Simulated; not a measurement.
# As4Fe2Nd2, r2SCAN: a self-consistent calculation at fixed positions

Program: an electronic-structure code (development build), plane waves with its own PAW datasets. The cell is a known structure type with other elements put in, at an estimated volume. It was generated, and needn't be a real material.

## Input

Lengths are in Å, energies in eV and positions fractional. Keys for the starting density, mixing and convergence are left out.

```yaml
crystal:
  lattice:
    - [3.90693561, 0.0, 0.0]
    - [0.0, 3.90693561, 0.0]
    - [0.0, 0.0, 9.9134623]
  atoms:
    - { symbol: As, position: [0.25, 0.25, 0.6581] }
    - { symbol: As, position: [0.75, 0.75, 0.3419] }
    - { symbol: Fe, position: [0.75, 0.25, 0.5] }
    - { symbol: Fe, position: [0.25, 0.75, 0.5] }
    - { symbol: Nd, position: [0.25, 0.25, 0.23844] }
    - { symbol: Nd, position: [0.75, 0.75, 0.76156] }
    - { symbol: As, position: [0.75, 0.25, 0.0] }
    - { symbol: As, position: [0.25, 0.75, 0.0] }
kpoints:
  mp_grid: { grid: [5, 5, 2], shift: [0.0, 0.0, 0.0] }
magnetization:
  spin_polarized: false
scf:
  occupations: { method: fermi_dirac }
hamiltonian:
  pseudopotentials: { kind: paw }
  xc: r2scan
basis:
  ecutwfc: 500
```

## Result

- Free energy: -43120.3124 eV per cell, -5390.0390 eV per atom (its zero depends on the PAW datasets)
- Energy extrapolated to zero smearing: -43119.9689 eV per cell
- Valence electrons: 120
- k-points at the start of the run: 26 (the crystal's symmetry wasn't imposed)
- Spin: not polarised

Electrons near each atom are the smooth valence density's integral over a sphere (radii in Å: As 1.40, Fe 1.40, Nd 1.40). The spheres may overlap, only waves up to 11 Å⁻¹ are summed, and the values aren't ionic charges.

| Atom | Electrons |
|---|---|
| As 1 | 14.38 |
| As 2 | 14.38 |
| Fe 3 | 15.73 |
| Fe 4 | 15.73 |
| Nd 5 | 11.58 |
| Nd 6 | 11.58 |
| As 7 | 14.08 |
| As 8 | 14.08 |

Long-wave Fourier components of the smooth valence density, as its integral over the cell times exp(-iG·r), in electrons:

| h k l | d, Å | Re | Im |
|---|---|---|---|
| 0 0 1 | 9.914 | -16.0 | 0.00 |
| 0 0 2 | 4.957 | 23.0 | 0.00 |
| 0 1 1 | 3.635 | 2.79 | 0.00 |
| 0 1 -1 | 3.635 | -2.79 | 0.00 |
| 1 0 1 | 3.635 | 2.80 | 0.00 |
| 1 0 -1 | 3.635 | -2.80 | 0.00 |
| 0 0 3 | 3.304 | 15.1 | 0.00 |
| 0 1 2 | 3.068 | -20.6 | 0.00 |
| 0 1 -2 | 3.068 | 20.6 | 0.00 |
| 1 0 2 | 3.068 | -20.6 | 0.00 |
| 1 0 -2 | 3.068 | 20.6 | 0.00 |
| 1 1 0 | 2.763 | 10.2 | 0.00 |
| 1 -1 0 | 2.763 | -10.2 | 0.00 |
| 1 1 1 | 2.661 | 6.57 | 0.00 |

This state isn't known to be the ground state.
